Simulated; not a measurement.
# O7Be4Te, PBE: a self-consistent calculation at fixed positions

Program: an electronic-structure code (development build), plane waves with its own PAW datasets. The cell is a slab in vacuum. It was generated, and needn't be a real material.

## Input

Lengths are in Å, energies in eV and positions fractional. Keys for the starting density, mixing and convergence are left out.

```yaml
crystal:
  lattice:
    - [5.253198, 0.0, 0.0]
    - [2.378961, -4.667431, 0.0]
    - [0.0, 0.0, 14.158077]
  atoms:
    - { symbol: O, position: [0.841336, 0.860292, 0.098552] }
    - { symbol: O, position: [0.001865, 0.537788, 0.260388] }
    - { symbol: O, position: [0.040151, 0.023983, 0.253659] }
    - { symbol: O, position: [0.345247, 0.859165, 0.096856] }
    - { symbol: O, position: [0.363316, 0.359249, 0.094238] }
    - { symbol: O, position: [0.844346, 0.365486, 0.091421] }
    - { symbol: O, position: [0.517214, 0.039122, 0.259024] }
    - { symbol: Be, position: [0.686853, 0.67949, 0.048962] }
    - { symbol: Be, position: [0.163916, 0.702458, 0.059811] }
    - { symbol: Be, position: [0.663929, 0.183865, 0.067298] }
    - { symbol: Be, position: [0.843432, 0.861988, 0.213851] }
    - { symbol: Te, position: [0.206271, 0.170845, 0.177717] }
kpoints:
  mp_grid: { grid: [4, 4, 1], shift: [0.5, 0.0, 0.0] }
magnetization:
  spin_polarized: false
scf:
  occupations: { method: fermi_dirac }
  lower_state_search: "off"
hamiltonian:
  pseudopotentials: { kind: paw }
  xc: pbe
basis:
  ecutwfc: 420
```

## Result

- Free energy: -11323.1820 eV per cell, -943.5985 eV per atom (its zero depends on the PAW datasets)
- Energy extrapolated to zero smearing: -11323.1275 eV per cell
- Valence electrons: 66
- k-points at the start of the run: 8
- Spin: not polarised

Electrons near each atom are the smooth valence density's integral over a sphere (radii in Å: O 0.95, Be 1.31, Te 1.40). The spheres may overlap, only waves up to 11 Å⁻¹ are summed, and the values aren't ionic charges.

| Atom | Electrons |
|---|---|
| O 1 | 5.93 |
| O 2 | 5.57 |
| O 3 | 5.80 |
| O 4 | 5.90 |
| O 5 | 5.91 |
| O 6 | 5.80 |
| O 7 | 5.74 |
| Be 8 | 3.42 |
| Be 9 | 3.64 |
| Be 10 | 4.48 |
| Be 11 | 4.14 |
| Te 12 | 15.54 |

Long-wave Fourier components of the smooth valence density, as the integral over the cell of the density times exp(-iG·r), in electrons:

| h k l | d, Å | Re | Im |
|---|---|---|---|
| 0 0 1 | 14.158 | 30.8 | -49.1 |
| 0 0 2 | 7.079 | -15.7 | -34.3 |
| 0 0 3 | 4.719 | -13.6 | -4.66 |
| 1 0 0 | 4.680 | 8.08 | -10.2 |
| 0 1 0 | 4.667 | 11.2 | -9.72 |
| 1 1 0 | 4.473 | -13.1 | -5.49 |
| 1 0 1 | 4.444 | -9.06 | -11.6 |
| 1 0 -1 | 4.444 | 10.2 | 4.49 |
| 0 1 1 | 4.433 | -6.90 | -14.5 |
| 0 1 -1 | 4.433 | 10.9 | 7.23 |
| 1 1 1 | 4.265 | -7.23 | 9.47 |
| 1 1 -1 | 4.265 | 2.38 | -15.3 |
| 1 0 2 | 3.904 | -14.6 | 5.92 |
| 1 0 -2 | 3.904 | -0.47 | 8.85 |

This state isn't known to be the ground state.
